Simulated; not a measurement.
# Pb4O4H2I2, PBE: a self-consistent calculation at fixed positions

Program: an electronic-structure code (development build), plane waves with its own PAW datasets. The cell is strained, with displaced atoms. It was generated, and needn't be a real material.

## Input

Lengths are in Å, energies in eV and positions fractional. Keys for the starting density, mixing and convergence are left out.

```yaml
crystal:
  lattice:
    - [0.033685, 4.081921, 0.004515]
    - [6.904598, -1.984603, 0.013558]
    - [3.390114, 0.017889, -9.122366]
  atoms:
    - { symbol: Pb, position: [0.636945, 0.286674, 0.457544] }
    - { symbol: Pb, position: [0.351652, 0.693415, 0.528031] }
    - { symbol: Pb, position: [0.632984, 0.320216, 0.858093] }
    - { symbol: Pb, position: [0.318584, 0.678337, 0.142248] }
    - { symbol: O, position: [0.735239, 0.497508, 0.61781] }
    - { symbol: O, position: [0.259998, 0.498325, 0.395056] }
    - { symbol: O, position: [0.753882, 0.477385, 0.175342] }
    - { symbol: O, position: [0.279869, 0.525356, 0.825971] }
    - { symbol: H, position: [0.662423, 0.379501, 0.113907] }
    - { symbol: H, position: [0.298784, 0.619464, 0.889274] }
    - { symbol: I, position: [0.513164, 0.98783, 0.773241] }
    - { symbol: I, position: [0.511114, 0.010361, 0.242398] }
kpoints:
  mp_grid: { grid: [5, 3, 2], shift: [0.0, 0.0, 0.5] }
magnetization:
  spin_polarized: false
scf:
  occupations: { method: fermi_dirac }
  lower_state_search: "off"
hamiltonian:
  pseudopotentials: { kind: paw }
  xc: pbe
basis:
  ecutwfc: 420
```

## Result

- Free energy: -64951.3236 eV per cell, -5412.6103 eV per atom (its zero depends on the PAW datasets)
- Energy extrapolated to zero smearing: -64951.3233 eV per cell
- Valence electrons: 116
- k-points at the start of the run: 15
- Spin: not polarised

Electrons near each atom are the smooth valence density's integral over a sphere (radii in Å: Pb 1.40, O 0.95, H 0.66, I 1.40). The spheres may overlap, only waves up to 11 Å⁻¹ are summed, and the values aren't ionic charges.

| Atom | Electrons |
|---|---|
| Pb 1 | 11.89 |
| Pb 2 | 12.02 |
| Pb 3 | 12.05 |
| Pb 4 | 11.98 |
| O 5 | 5.59 |
| O 6 | 5.62 |
| O 7 | 5.72 |
| O 8 | 5.73 |
| H 9 | 0.85 |
| H 10 | 0.89 |
| I 11 | 15.23 |
| I 12 | 15.24 |

Long-wave Fourier components of the smooth valence density, as its integral over the cell times exp(-iG·r), in electrons:

| h k l | d, Å | Re | Im |
|---|---|---|---|
| 0 0 1 | 9.130 | -8.08 | -0.89 |
| 0 1 0 | 6.493 | -11.2 | -0.34 |
| 0 1 1 | 6.450 | 13.0 | -0.07 |
| 0 1 -1 | 4.593 | -0.71 | 0.71 |
| 0 0 2 | 4.565 | -16.1 | 4.14 |
| 0 1 2 | 4.548 | -1.39 | 3.01 |
| 1 0 0 | 3.912 | -48.6 | -0.06 |
| 1 -1 0 | 3.876 | -44.9 | 0.92 |
| 1 0 1 | 3.737 | -3.23 | -1.92 |
| 1 -1 -1 | 3.711 | -2.95 | -4.56 |
| 1 0 -1 | 3.470 | 7.41 | 1.94 |
| 0 2 1 | 3.460 | -2.09 | 2.50 |
| 1 -1 1 | 3.440 | 4.07 | 2.03 |
| 0 2 0 | 3.246 | 16.5 | -1.42 |

This state isn't known to be the ground state.
